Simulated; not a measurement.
# NdCoGa5, PBE: a self-consistent calculation at fixed positions

Program: an electronic-structure code (development build), plane waves with its own PAW datasets. The cell is a known structure type with other elements put in, then strained and with its atoms displaced. It was generated, and needn't be a real material.

## Input

Lengths are in Å, energies in eV and positions fractional. Keys for the starting density, mixing and convergence are left out.

```yaml
crystal:
  lattice:
    - [4.300584, -0.059764, 0.049034]
    - [-0.059764, 4.266885, -0.035722]
    - [0.078723, -0.057351, 6.935387]
  atoms:
    - { symbol: Nd, position: [0.95825, 0.992149, 0.967807] }
    - { symbol: Co, position: [0.932115, 0.020477, 0.50611] }
    - { symbol: Ga, position: [0.4891, 0.488155, 0.017603] }
    - { symbol: Ga, position: [0.524675, 0.982129, 0.310319] }
    - { symbol: Ga, position: [0.992503, 0.51193, 0.313103] }
    - { symbol: Ga, position: [0.442029, 0.029995, 0.723568] }
    - { symbol: Ga, position: [0.922468, 0.534825, 0.727799] }
kpoints:
  mp_grid: { grid: [4, 4, 3], shift: [0.5, 0.5, 0.5] }
magnetization:
  spin_polarized: false
scf:
  occupations: { method: gaussian, width: 0.027 }
  lower_state_search: "off"
hamiltonian:
  pseudopotentials: { kind: paw }
  xc: pbe
basis:
  ecutwfc: 420
```

## Result

- Free energy: -31372.3966 eV per cell, -4481.7709 eV per atom (its zero depends on the PAW datasets)
- Energy extrapolated to zero smearing: -31372.3956 eV per cell
- Valence electrons: 96
- k-points at the start of the run: 24
- Spin: not polarised

Electrons near each atom are the smooth valence density's integral over a sphere (radii in Å: Nd 1.40, Co 1.39, Ga 1.40). The spheres may overlap, only waves up to 11 Å⁻¹ are summed, and the values aren't ionic charges.

| Atom | Electrons |
|---|---|
| Nd 1 | 11.85 |
| Co 2 | 16.79 |
| Ga 3 | 12.03 |
| Ga 4 | 12.01 |
| Ga 5 | 11.94 |
| Ga 6 | 12.12 |
| Ga 7 | 12.17 |

Long-wave Fourier components of the smooth valence density, as its integral over the cell times exp(-iG·r), in electrons:

| h k l | d, Å | Re | Im |
|---|---|---|---|
| 0 0 1 | 6.933 | -5.09 | 3.23 |
| 1 0 0 | 4.298 | 11.3 | 11.1 |
| 0 1 0 | 4.265 | 13.2 | 0.12 |
| 1 0 1 | 3.691 | -14.7 | -2.44 |
| 0 1 -1 | 3.659 | -17.1 | -2.53 |
| 1 0 -1 | 3.617 | -14.7 | -7.83 |
| 0 1 1 | 3.607 | -14.4 | 4.01 |
| 0 0 2 | 3.467 | -2.36 | 7.75 |
| 1 -1 0 | 3.070 | -6.23 | -1.38 |
| 1 1 0 | 2.987 | -8.66 | 3.67 |
| 1 -1 1 | 2.837 | 23.6 | -1.65 |
| 1 -1 -1 | 2.779 | 1.72 | -6.68 |
| 1 1 1 | 2.747 | 15.3 | -0.33 |
| 1 1 -1 | 2.739 | 7.36 | -0.23 |

This state isn't known to be the ground state.
